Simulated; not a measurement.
# Y6Ni2Co2, PBE: a self-consistent calculation at fixed positions

Program: an electronic-structure code (development build), plane waves with its own PAW datasets. The cell is a known structure type with other elements put in, at an estimated volume. It was generated, and needn't be a real material.

## Input

Lengths are in Å, energies in eV and positions fractional. Keys for the starting density, mixing and convergence are left out.

```yaml
crystal:
  lattice:
    - [0.0, 3.710972, 0.0]
    - [6.526182, -1.855486, 0.0]
    - [3.034307, 0.0, -8.772966]
  atoms:
    - { symbol: "Y", position: [0.36691, 0.73382, 0.99913] }
    - { symbol: "Y", position: [0.63309, 0.26618, 0.00087] }
    - { symbol: "Y", position: [0.36179, 0.72358, 0.37397] }
    - { symbol: "Y", position: [0.63821, 0.27642, 0.62603] }
    - { symbol: "Y", position: [0.10373, 0.20746, 0.3227] }
    - { symbol: "Y", position: [0.89627, 0.79254, 0.6773] }
    - { symbol: Ni, position: [0.0354, 0.0708, 0.8575] }
    - { symbol: Ni, position: [0.9646, 0.9292, 0.1425] }
    - { symbol: Co, position: [0.2378, 0.4756, 0.7629] }
    - { symbol: Co, position: [0.7622, 0.5244, 0.2371] }
kpoints:
  mp_grid: { grid: [5, 3, 2], shift: [0.0, 0.5, 0.0] }
magnetization:
  spin_polarized: false
scf:
  occupations: { method: fermi_dirac, width: 0.0196 }
  lower_state_search: "off"
hamiltonian:
  pseudopotentials: { kind: paw }
  xc: pbe
basis:
  ecutwfc: 420
```

## Result

- Free energy: -45026.2180 eV per cell, -4502.6218 eV per atom (its zero depends on the PAW datasets)
- Energy extrapolated to zero smearing: -45026.2087 eV per cell
- Valence electrons: 136
- k-points at the start of the run: 16
- Spin: not polarised

Electrons near each atom are the smooth valence density's integral over a sphere (radii in Å: Y 1.40, Ni 1.38, Co 1.39). The spheres may overlap, only waves up to 11 Å⁻¹ are summed, and the values aren't ionic charges.

| Atom | Electrons |
|---|---|
| Y 1 | 8.98 |
| Y 2 | 8.98 |
| Y 3 | 8.94 |
| Y 4 | 8.94 |
| Y 5 | 9.03 |
| Y 6 | 9.03 |
| Ni 7 | 17.77 |
| Ni 8 | 17.77 |
| Co 9 | 16.72 |
| Co 10 | 16.72 |

Long-wave Fourier components of the smooth valence density, as its integral over the cell times exp(-iG·r), in electrons:

| h k l | d, Å | Re | Im |
|---|---|---|---|
| 0 0 1 | 8.773 | 21.5 | 0.00 |
| 0 1 0 | 6.168 | -0.97 | 0.00 |
| 0 1 1 | 6.064 | 27.6 | 0.00 |
| 0 1 -1 | 4.412 | 1.40 | 0.00 |
| 0 0 2 | 4.386 | -30.3 | 0.00 |
| 0 1 2 | 4.300 | 29.0 | 0.00 |
| 1 0 0 | 3.554 | 24.2 | 0.00 |
| 1 -1 0 | 3.554 | 24.2 | 0.00 |
| 1 0 1 | 3.407 | 29.6 | 0.00 |
| 1 -1 -1 | 3.407 | 29.6 | 0.00 |
| 0 2 1 | 3.262 | 15.3 | 0.00 |
| 1 0 -1 | 3.191 | -7.65 | 0.00 |
| 1 -1 1 | 3.191 | -7.66 | 0.00 |
| 0 1 -2 | 3.125 | 7.15 | 0.00 |

This state isn't known to be the ground state.
